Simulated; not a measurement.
# SnAuMg, PBE: a self-consistent calculation at fixed positions

Program: an electronic-structure code (development build), plane waves with its own PAW datasets. The cell matches entry 7209392 of the Crystallography Open Database, at 1.007 times its volume per atom.

## Input

Lengths are in Å, energies in eV and positions fractional. Keys for the starting density, mixing and convergence are left out.

```yaml
crystal:
  lattice:
    - [0.0, 3.212662, 3.212662]
    - [3.212662, 0.0, 3.212662]
    - [3.212662, 3.212662, 0.0]
  atoms:
    - { symbol: Sn, position: [0.0, 0.0, 0.0] }
    - { symbol: Au, position: [0.25, 0.25, 0.25] }
    - { symbol: Mg, position: [0.5, 0.5, 0.5] }
kpoints:
  mp_grid: { grid: [5, 5, 5], shift: [0.0, 0.0, 0.0] }
magnetization:
  spin_polarized: false
scf:
  occupations: { method: fermi_dirac }
  lower_state_search: "off"
hamiltonian:
  pseudopotentials: { kind: paw }
  xc: pbe
basis:
  ecutwfc: 420
```

## Result

- Free energy: -21098.7282 eV per cell, -7032.9094 eV per atom (its zero depends on the PAW datasets)
- Energy extrapolated to zero smearing: -21098.7166 eV per cell
- Valence electrons: 43
- k-points at the start of the run: 10
- Spin: not polarised

Electrons near each atom are the smooth valence density's integral over a sphere (radii in Å: Sn 1.40, Au 1.40, Mg 1.40). The spheres may overlap, only waves up to 11 Å⁻¹ are summed, and the values aren't ionic charges.

| Atom | Electrons |
|---|---|
| Sn 1 | 12.31 |
| Au 2 | 18.02 |
| Mg 3 | 8.96 |

Long-wave Fourier components of the smooth valence density, as its integral over the cell times exp(-iG·r), in electrons:

| h k l | d, Å | Re | Im |
|---|---|---|---|
| 0 0 1 | 3.710 | 1.85 | -13.7 |
| 0 1 0 | 3.710 | 1.85 | -13.7 |
| 1 0 0 | 3.710 | 1.85 | -13.7 |
| 1 1 1 | 3.710 | 1.85 | 13.7 |
| 0 1 1 | 3.213 | 3.50 | 0.00 |
| 1 0 1 | 3.213 | 3.50 | 0.00 |
| 1 1 0 | 3.213 | 3.50 | 0.00 |
| 0 1 -1 | 2.272 | 20.8 | 0.00 |
| 1 0 -1 | 2.272 | 20.8 | 0.00 |
| 1 1 2 | 2.272 | 20.8 | 0.00 |
| 1 2 1 | 2.272 | 20.8 | 0.00 |
| 1 -1 0 | 2.272 | 20.8 | 0.00 |
| 2 1 1 | 2.272 | 20.8 | 0.00 |
| 0 1 2 | 1.937 | -0.64 | 6.55 |

This state isn't known to be the ground state.
